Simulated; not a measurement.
# Se6Si2Bi2, r2SCAN: a self-consistent calculation at fixed positions

Program: an electronic-structure code (development build), plane waves with its own PAW datasets. The cell is a known structure type with other elements put in, at an estimated volume, with no exact symmetry. It was generated, and needn't be a real material.

## Input

Lengths are in Å, energies in eV and positions fractional. Keys for the starting density, mixing and convergence are left out.

```yaml
crystal:
  lattice:
    - [-2.63237502, -0.00661526, 6.55337914]
    - [6.1146882, 0.13395708, 0.18240658]
    - [1.87268754, 6.62505317, 3.4198939]
  atoms:
    - { symbol: Se, position: [0.082691, 0.099622, 0.861756] }
    - { symbol: Se, position: [0.93945, 0.46261, 0.13502] }
    - { symbol: Si, position: [0.722182, 0.800487, 0.051881] }
    - { symbol: Si, position: [0.773644, 0.355659, 0.946484] }
    - { symbol: Se, position: [0.518017, 0.964056, 0.10307] }
    - { symbol: Se, position: [0.625187, 0.562262, 0.895601] }
    - { symbol: Se, position: [0.697376, 0.576678, 0.330908] }
    - { symbol: Se, position: [0.030095, 0.41692, 0.665597] }
    - { symbol: Bi, position: [0.111246, 0.089846, 0.348747] }
    - { symbol: Bi, position: [0.471208, 0.937382, 0.646274] }
kpoints:
  mp_grid: { grid: [3, 4, 3], shift: [0.5, 0.0, 0.0] }
magnetization:
  spin_polarized: false
scf:
  occupations: { method: fermi_dirac }
  lower_state_search: "off"
hamiltonian:
  pseudopotentials: { kind: paw }
  xc: r2scan
basis:
  ecutwfc: 500
```

## Result

- Free energy: -58964.6187 eV per cell, -5896.4619 eV per atom (its zero depends on the PAW datasets)
- Energy extrapolated to zero smearing: -58964.5080 eV per cell
- Valence electrons: 134
- k-points at the start of the run: 19
- Spin: not polarised

Electrons near each atom are the smooth valence density's integral over a sphere (radii in Å: Se 1.40, Si 1.40, Bi 1.40). The spheres may overlap, only waves up to 11 Å⁻¹ are summed, and the values aren't ionic charges.

| Atom | Electrons |
|---|---|
| Se 1 | 15.18 |
| Se 2 | 15.19 |
| Si 3 | 4.54 |
| Si 4 | 4.78 |
| Se 5 | 15.55 |
| Se 6 | 15.57 |
| Se 7 | 15.23 |
| Se 8 | 15.19 |
| Bi 9 | 12.63 |
| Bi 10 | 12.63 |

Long-wave Fourier components of the smooth valence density, as its integral over the cell times exp(-iG·r), in electrons:

| h k l | d, Å | Re | Im |
|---|---|---|---|
| 0 0 1 | 6.556 | 18.1 | -0.08 |
| 1 0 1 | 5.950 | 7.99 | 15.2 |
| 1 0 0 | 5.882 | 7.99 | 16.0 |
| 1 -1 0 | 5.346 | -0.47 | -0.90 |
| 0 1 1 | 5.345 | 4.46 | 3.81 |
| 0 1 0 | 5.173 | -5.66 | -4.76 |
| 1 -1 -1 | 4.205 | 14.1 | -1.02 |
| 1 -1 1 | 4.084 | -13.7 | -1.61 |
| 1 1 1 | 3.745 | -0.50 | -1.12 |
| 1 0 2 | 3.673 | -16.6 | 7.85 |
| 1 0 -1 | 3.625 | -16.8 | 7.67 |
| 0 1 2 | 3.554 | 7.81 | 1.69 |
| 0 1 -1 | 3.405 | -6.50 | -1.93 |
| 2 -1 0 | 3.326 | 18.4 | 7.90 |

This state isn't known to be the ground state.
